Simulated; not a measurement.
# Ga2CaAl2P6Sn2, PBE: a self-consistent calculation at fixed positions

Program: an electronic-structure code (development build), plane waves with its own PAW datasets. The cell is a stack of two films. It was generated, and needn't be a real material.

## Input

Lengths are in Å, energies in eV and positions fractional. Keys for the starting density, mixing and convergence are left out.

```yaml
crystal:
  lattice:
    - [5.75577, 0.109845, -0.211599]
    - [0.17742, -6.155309, -0.195354]
    - [-0.29494, 0.253039, 7.936525]
  atoms:
    - { symbol: Ga, position: [0.294274, 0.851196, 0.327583] }
    - { symbol: Ga, position: [0.786882, 0.274351, 0.124487] }
    - { symbol: Ca, position: [0.289287, 0.447631, 0.038549] }
    - { symbol: Al, position: [0.039818, 0.953275, 0.042062] }
    - { symbol: Al, position: [0.541394, 0.94952, 0.039251] }
    - { symbol: P, position: [0.76392, 0.756258, 0.522312] }
    - { symbol: P, position: [0.817828, 0.273163, 0.846545] }
    - { symbol: P, position: [0.271633, 0.812315, 0.846523] }
    - { symbol: P, position: [0.220658, 0.216596, 0.812874] }
    - { symbol: P, position: [0.70983, 0.159483, 0.489829] }
    - { symbol: P, position: [0.164736, 0.697437, 0.489037] }
    - { symbol: Sn, position: [0.231937, 0.222418, 0.522215] }
    - { symbol: Sn, position: [0.75769, 0.740463, 0.813325] }
kpoints:
  mp_grid: { grid: [3, 3, 3], shift: [0.0, 0.0, 0.0] }
magnetization:
  spin_polarized: false
scf:
  occupations: { method: fermi_dirac }
  lower_state_search: "off"
hamiltonian:
  pseudopotentials: { kind: paw }
  xc: pbe
basis:
  ecutwfc: 420
```

## Result

- Free energy: -27032.8786 eV per cell, -2079.4522 eV per atom (its zero depends on the PAW datasets)
- Energy extrapolated to zero smearing: -27032.7697 eV per cell
- Valence electrons: 100
- k-points at the start of the run: 14
- Spin: not polarised

Electrons near each atom are the smooth valence density's integral over a sphere (radii in Å: Ga 1.40, Ca 1.40, Al 1.40, P 1.39, Sn 1.40). The spheres may overlap, only waves up to 11 Å⁻¹ are summed, and the values aren't ionic charges.

| Atom | Electrons |
|---|---|
| Ga 1 | 12.63 |
| Ga 2 | 12.22 |
| Ca 3 | 8.80 |
| Al 4 | 2.34 |
| Al 5 | 2.33 |
| P 6 | 4.46 |
| P 7 | 4.48 |
| P 8 | 4.73 |
| P 9 | 4.89 |
| P 10 | 4.13 |
| P 11 | 4.98 |
| Sn 12 | 12.31 |
| Sn 13 | 12.45 |

Long-wave Fourier components of the smooth valence density, as its integral over the cell times exp(-iG·r), in electrons:

| h k l | d, Å | Re | Im |
|---|---|---|---|
| 0 0 1 | 7.909 | 2.24 | 1.86 |
| 0 1 0 | 6.148 | 5.20 | -3.32 |
| 1 0 0 | 5.745 | 2.45 | -7.55 |
| 0 1 -1 | 5.012 | -4.56 | -0.76 |
| 1 0 -1 | 4.817 | 9.15 | 12.1 |
| 0 1 1 | 4.710 | -16.5 | -6.23 |
| 1 0 1 | 4.495 | -8.96 | 18.3 |
| 1 1 0 | 4.211 | -1.06 | -7.77 |
| 1 -1 0 | 4.185 | -1.72 | 1.57 |
| 0 0 2 | 3.954 | 9.15 | 5.58 |
| 1 1 -1 | 3.876 | 13.8 | 25.6 |
| 1 -1 -1 | 3.713 | -4.15 | -16.0 |
| 1 -1 1 | 3.685 | -4.64 | 31.2 |
| 1 1 1 | 3.576 | 4.43 | -16.6 |

This state isn't known to be the ground state.
